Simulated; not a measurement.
# Eu2In4As4, r2SCAN +U: a self-consistent calculation at fixed positions

Program: an electronic-structure code (development build), plane waves with its own PAW datasets. The cell matches entry 4306483 of the Crystallography Open Database, at 0.969 times its volume per atom.

## Input

Lengths are in Å, energies in eV and positions fractional. Keys for the starting density, mixing and convergence are left out.

```yaml
crystal:
  lattice:
    - [4.16270995, 0.0, 0.0]
    - [-2.08135497, 3.60501349, 0.0]
    - [0.0, 0.0, 17.70203116]
  atoms:
    - { symbol: Eu, position: [0.0, 0.0, 0.5], spin: 7.0 }
    - { symbol: Eu, position: [0.0, 0.0, 0.0], spin: -7.0 }
    - { symbol: In, position: [0.6667, 0.3333, 0.32729], spin: 0.0 }
    - { symbol: In, position: [0.3334, 0.6667, 0.82729], spin: 0.0 }
    - { symbol: In, position: [0.6667, 0.3333, 0.17271], spin: 0.0 }
    - { symbol: In, position: [0.3333, 0.6666, 0.67271], spin: 0.0 }
    - { symbol: As, position: [0.3333, 0.6667, 0.39253], spin: 0.0 }
    - { symbol: As, position: [0.6666, 0.3333, 0.89253], spin: 0.0 }
    - { symbol: As, position: [0.3333, 0.6667, 0.10747], spin: 0.0 }
    - { symbol: As, position: [0.6667, 0.3334, 0.60747], spin: 0.0 }
kpoints:
  mp_grid: { grid: [5, 5, 1], shift: [0.0, 0.0, 0.0] }
magnetization:
  spin_polarized: true
scf:
  occupations: { method: fermi_dirac }
hamiltonian:
  pseudopotentials: { kind: paw }
  xc: r2scan
  hubbard: { projectors: atomic, sites: [{ species: Eu, l: f, u_eff: 6.31 }] }
basis:
  ecutwfc: 500
```

## Result

- Free energy: -59473.3778 eV per cell, -5947.3378 eV per atom (its zero depends on the PAW datasets)
- Energy extrapolated to zero smearing: -59473.3712 eV per cell
- Valence electrons: 146
- k-points at the start of the run: 13
- Spin: collinear
- Total spin moment of the cell: about 0.0 μB

Electrons near each atom are the smooth valence density's integral over a sphere (radii in Å: Eu 1.40, In 1.40, As 1.40). The spheres may overlap, only waves up to 11 Å⁻¹ are summed, and the values aren't ionic charges. The spin moments are the program's own, from other spheres that don't overlap.

| Atom | Electrons | Spin moment, μB |
|---|---|---|
| Eu 1 | 14.89 | 6.94 |
| Eu 2 | 14.89 | -6.94 |
| In 3 | 11.52 | 0.00 |
| In 4 | 11.52 | 0.00 |
| In 5 | 11.52 | 0.00 |
| In 6 | 11.52 | 0.00 |
| As 7 | 14.26 | -0.02 |
| As 8 | 14.26 | 0.02 |
| As 9 | 14.26 | 0.02 |
| As 10 | 14.26 | -0.02 |

Long-wave Fourier components of the smooth valence density, as its integral over the cell times exp(-iG·r), in electrons:

| h k l | d, Å | Re | Im |
|---|---|---|---|
| 0 0 2 | 8.851 | 16.6 | 0.00 |
| 0 0 4 | 4.426 | -33.3 | 0.00 |
| 0 1 0 | 3.605 | -17.6 | 0.00 |
| 1 0 0 | 3.605 | -17.6 | 0.00 |
| 1 -1 0 | 3.605 | -17.6 | 0.00 |
| 0 1 1 | 3.533 | -2.08 | -0.01 |
| 0 1 -1 | 3.533 | 2.09 | 0.01 |
| 1 0 1 | 3.533 | 2.08 | -0.01 |
| 1 0 -1 | 3.533 | -2.09 | 0.01 |
| 1 -1 1 | 3.533 | -2.08 | 0.02 |
| 1 -1 -1 | 3.533 | 2.08 | -0.02 |
| 0 1 2 | 3.339 | 26.0 | 0.01 |
| 0 1 -2 | 3.339 | 26.0 | -0.01 |
| 1 0 2 | 3.339 | 26.0 | -0.01 |

This state isn't known to be the ground state.
